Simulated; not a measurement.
# Ni4O8H7, a composed functional: a self-consistent calculation at fixed positions

Program: an electronic-structure code (development build), plane waves with its own PAW datasets. The cell is a crystal's, with a point defect. It was generated, and needn't be a real material.

## Input

Lengths are in Å, energies in eV and positions fractional. Keys for the starting density, mixing and convergence are left out.

```yaml
crystal:
  lattice:
    - [4.560839, 2.826079, -0.003188]
    - [-3.040211, 5.651555, 0.138925]
    - [-0.053509, 0.087259, 4.664427]
  atoms:
    - { symbol: Ni, position: [0.995271, 0.999224, 0.009389] }
    - { symbol: Ni, position: [0.006399, 0.506714, 0.00962] }
    - { symbol: Ni, position: [0.489751, 0.241374, 0.003446] }
    - { symbol: Ni, position: [0.497153, 0.736727, 0.010395] }
    - { symbol: O, position: [0.163041, 0.251357, 0.195205] }
    - { symbol: O, position: [0.173745, 0.742723, 0.220406] }
    - { symbol: O, position: [0.667564, 0.000409, 0.232635] }
    - { symbol: O, position: [0.669019, 0.503277, 0.209789] }
    - { symbol: O, position: [0.347882, 0.50498, 0.789761] }
    - { symbol: O, position: [0.323891, 0.006915, 0.802605] }
    - { symbol: O, position: [0.83013, 0.239494, 0.771852] }
    - { symbol: O, position: [0.836721, 0.76504, 0.778987] }
    - { symbol: H, position: [0.162965, 0.259597, 0.443558] }
    - { symbol: H, position: [0.165908, 0.739104, 0.454862] }
    - { symbol: H, position: [0.65951, 0.007883, 0.455169] }
    - { symbol: H, position: [0.676983, 0.486899, 0.464193] }
    - { symbol: H, position: [0.33055, 0.99414, 0.533148] }
    - { symbol: H, position: [0.846498, 0.249164, 0.542857] }
    - { symbol: H, position: [0.834335, 0.766902, 0.559391] }
kpoints:
  mp_grid: { grid: [4, 3, 4], shift: [0.5, 0.5, 0.0] }
magnetization:
  spin_polarized: false
scf:
  occupations: { method: fermi_dirac }
  lower_state_search: "off"
hamiltonian:
  pseudopotentials: { kind: paw }
  xc: { exchange: r2scan, correlation: pbe }
basis:
  ecutwfc: 500
```

## Result

- Free energy: -28030.4749 eV per cell, -1475.2882 eV per atom (its zero depends on the PAW datasets)
- Energy extrapolated to zero smearing: -28030.2438 eV per cell
- Valence electrons: 127
- k-points at the start of the run: 24
- Spin: not polarised

Electrons near each atom are the smooth valence density's integral over a sphere (radii in Å: Ni 1.38, O 0.95, H 0.66). The spheres may overlap, only waves up to 11 Å⁻¹ are summed, and the values aren't ionic charges.

| Atom | Electrons |
|---|---|
| Ni 1 | 17.72 |
| Ni 2 | 17.61 |
| Ni 3 | 17.69 |
| Ni 4 | 17.72 |
| O 5 | 5.73 |
| O 6 | 5.76 |
| O 7 | 5.80 |
| O 8 | 5.70 |
| O 9 | 5.56 |
| O 10 | 5.65 |
| O 11 | 5.75 |
| O 12 | 5.80 |
| H 13 | 0.68 |
| H 14 | 0.78 |
| H 15 | 0.88 |
| H 16 | 0.64 |
| H 17 | 0.58 |
| H 18 | 0.83 |
| H 19 | 0.92 |

Long-wave Fourier components of the smooth valence density, as its integral over the cell times exp(-iG·r), in electrons:

| h k l | d, Å | Re | Im |
|---|---|---|---|
| 0 1 0 | 6.401 | 0.84 | 0.69 |
| 1 0 0 | 5.355 | 0.32 | -0.79 |
| 0 0 1 | 4.661 | 67.3 | -3.34 |
| 1 1 0 | 4.237 | 0.62 | 1.75 |
| 1 -1 0 | 3.989 | 1.49 | 0.67 |
| 0 1 1 | 3.849 | -0.26 | 1.15 |
| 0 1 -1 | 3.692 | -2.18 | -0.85 |
| 1 0 -1 | 3.521 | 0.04 | -3.30 |
| 1 0 1 | 3.510 | -1.00 | -3.72 |
| 0 2 0 | 3.200 | -0.11 | -5.65 |
| 1 1 1 | 3.177 | -1.28 | 1.83 |
| 1 1 -1 | 3.095 | 0.39 | -0.08 |
| 1 -1 -1 | 3.076 | 1.50 | -1.32 |
| 1 -1 1 | 2.987 | 3.44 | 1.39 |

This state isn't known to be the ground state.
